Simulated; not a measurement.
# Gd3S3I3, r2SCAN: a self-consistent calculation at fixed positions

Program: an electronic-structure code (development build), plane waves with its own PAW datasets. The cell is a slab in vacuum. It was generated, and needn't be a real material.

## Input

Lengths are in Å, energies in eV and positions fractional. Keys for the starting density, mixing and convergence are left out.

```yaml
crystal:
  lattice:
    - [4.252804, 0.0, 0.0]
    - [0.161783, -10.864172, 0.0]
    - [0.0, 0.0, 17.975002]
  atoms:
    - { symbol: Gd, position: [0.44792, 0.856526, 0.469906] }
    - { symbol: Gd, position: [0.530621, 0.047519, 0.250244] }
    - { symbol: Gd, position: [0.470978, 0.275527, 0.484264] }
    - { symbol: S, position: [0.522428, 0.346618, 0.139] }
    - { symbol: S, position: [0.528022, 0.771736, 0.151039] }
    - { symbol: S, position: [0.518426, 0.544852, 0.395219] }
    - { symbol: I, position: [0.008239, 0.299287, 0.314776] }
    - { symbol: I, position: [0.894401, 0.554479, 0.018351] }
    - { symbol: I, position: [0.075305, 0.808673, 0.303006] }
kpoints:
  mp_grid: { grid: [4, 2, 1], shift: [0.5, 0.5, 0.0] }
magnetization:
  spin_polarized: false
scf:
  occupations: { method: gaussian, width: 0.0826 }
  lower_state_search: standard
hamiltonian:
  pseudopotentials: { kind: paw }
  xc: r2scan
basis:
  ecutwfc: 500
```

## Result

- Free energy: -53311.9295 eV per cell, -5923.5477 eV per atom (its zero depends on the PAW datasets)
- Energy extrapolated to zero smearing: -53311.8751 eV per cell
- Valence electrons: 123
- k-points at the start of the run: 4
- Spin: not polarised

Electrons near each atom are the smooth valence density's integral over a sphere (radii in Å: Gd 1.40, S 1.32, I 1.40). The spheres may overlap, only waves up to 11 Å⁻¹ are summed, and the values aren't ionic charges.

| Atom | Electrons |
|---|---|
| Gd 1 | 15.71 |
| Gd 2 | 15.66 |
| Gd 3 | 15.70 |
| S 4 | 4.78 |
| S 5 | 4.83 |
| S 6 | 4.94 |
| I 7 | 14.99 |
| I 8 | 14.86 |
| I 9 | 14.99 |

Long-wave Fourier components of the smooth valence density, as the integral over the cell of the density times exp(-iG·r), in electrons:

| h k l | d, Å | Re | Im |
|---|---|---|---|
| 0 0 1 | 17.975 | -27.4 | -68.8 |
| 0 1 0 | 10.864 | 1.34 | -0.65 |
| 0 1 1 | 9.298 | -21.1 | -2.38 |
| 0 1 -1 | 9.298 | -18.4 | 20.5 |
| 0 0 2 | 8.988 | 5.91 | 22.2 |
| 0 1 2 | 6.925 | -23.5 | 7.75 |
| 0 1 -2 | 6.925 | -25.1 | 0.27 |
| 0 0 3 | 5.992 | 5.75 | 1.65 |
| 0 2 0 | 5.432 | -18.2 | 22.4 |
| 0 1 3 | 5.247 | -11.4 | 26.9 |
| 0 1 -3 | 5.247 | -23.2 | -14.4 |
| 0 2 1 | 5.200 | 41.7 | -15.9 |
| 0 2 -1 | 5.200 | 15.1 | -39.2 |
| 0 2 2 | 4.649 | -10.8 | -9.31 |

This state isn't known to be the ground state. Spin polarisation was switched off, and a magnetic state may lie much lower.
